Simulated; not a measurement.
# S2Na, r2SCAN: a self-consistent calculation at fixed positions

Program: an electronic-structure code (development build), plane waves with its own PAW datasets. The system is an isolated atom, molecule or cluster in a periodic box.

## Input

Lengths are in Å, energies in eV and positions fractional. Keys for the starting density, mixing and convergence are left out.

```yaml
crystal:
  lattice:
    - [13.259809, 0.0, 0.0]
    - [0.0, 13.259809, 0.0]
    - [0.0, 0.0, 13.259809]
  atoms:
    - { symbol: S, position: [0.581819748, 0.641715925, 0.643156029] }
    - { symbol: S, position: [0.581819748, 0.641715925, 0.356843971] }
    - { symbol: Na, position: [0.5, 0.5, 0.5] }
kpoints:
  mp_grid: { grid: [1, 1, 1], shift: [0.0, 0.0, 0.0] }
magnetization:
  spin_polarized: false
scf:
  occupations: { method: fermi_dirac }
  lower_state_search: "off"
hamiltonian:
  pseudopotentials: { kind: paw }
  xc: r2scan
basis:
  ecutwfc: 500
```

## Result

- Free energy: -3295.7644 eV per cell, -1098.5881 eV per atom (its zero depends on the PAW datasets)
- Energy extrapolated to zero smearing: -3295.5668 eV per cell
- Valence electrons: 21
- k-points at the start of the run: 1
- Spin: not polarised

Electrons near each atom are the smooth valence density's integral over a sphere (radii in Å: S 1.32, Na 1.40). The spheres may overlap, only waves up to 11 Å⁻¹ are summed, and the values aren't ionic charges.

| Atom | Electrons |
|---|---|
| S 1 | 4.83 |
| S 2 | 4.83 |
| Na 3 | 8.12 |

Long-wave Fourier components of the smooth valence density, as its integral over the cell times exp(-iG·r), in electrons:

| h k l | d, Å | Re | Im |
|---|---|---|---|
| 0 0 1 | 13.260 | -15.8 | 0.00 |
| 0 1 0 | 13.260 | -15.8 | 9.40 |
| 1 0 0 | 13.260 | -18.7 | 5.94 |
| 0 1 1 | 9.376 | 12.7 | -5.63 |
| 0 1 -1 | 9.376 | 12.7 | -5.63 |
| 1 0 1 | 9.376 | 14.4 | -3.56 |
| 1 0 -1 | 9.376 | 14.4 | -3.56 |
| 1 1 0 | 9.376 | 10.1 | -11.4 |
| 1 -1 0 | 9.376 | 18.8 | 4.22 |
| 1 1 1 | 7.656 | -9.20 | 6.84 |
| 1 1 -1 | 7.656 | -9.20 | 6.84 |
| 1 -1 1 | 7.656 | -14.4 | -2.53 |
| 1 -1 -1 | 7.656 | -14.4 | -2.53 |
| 0 0 2 | 6.630 | 5.59 | 0.00 |

This state isn't known to be the ground state.
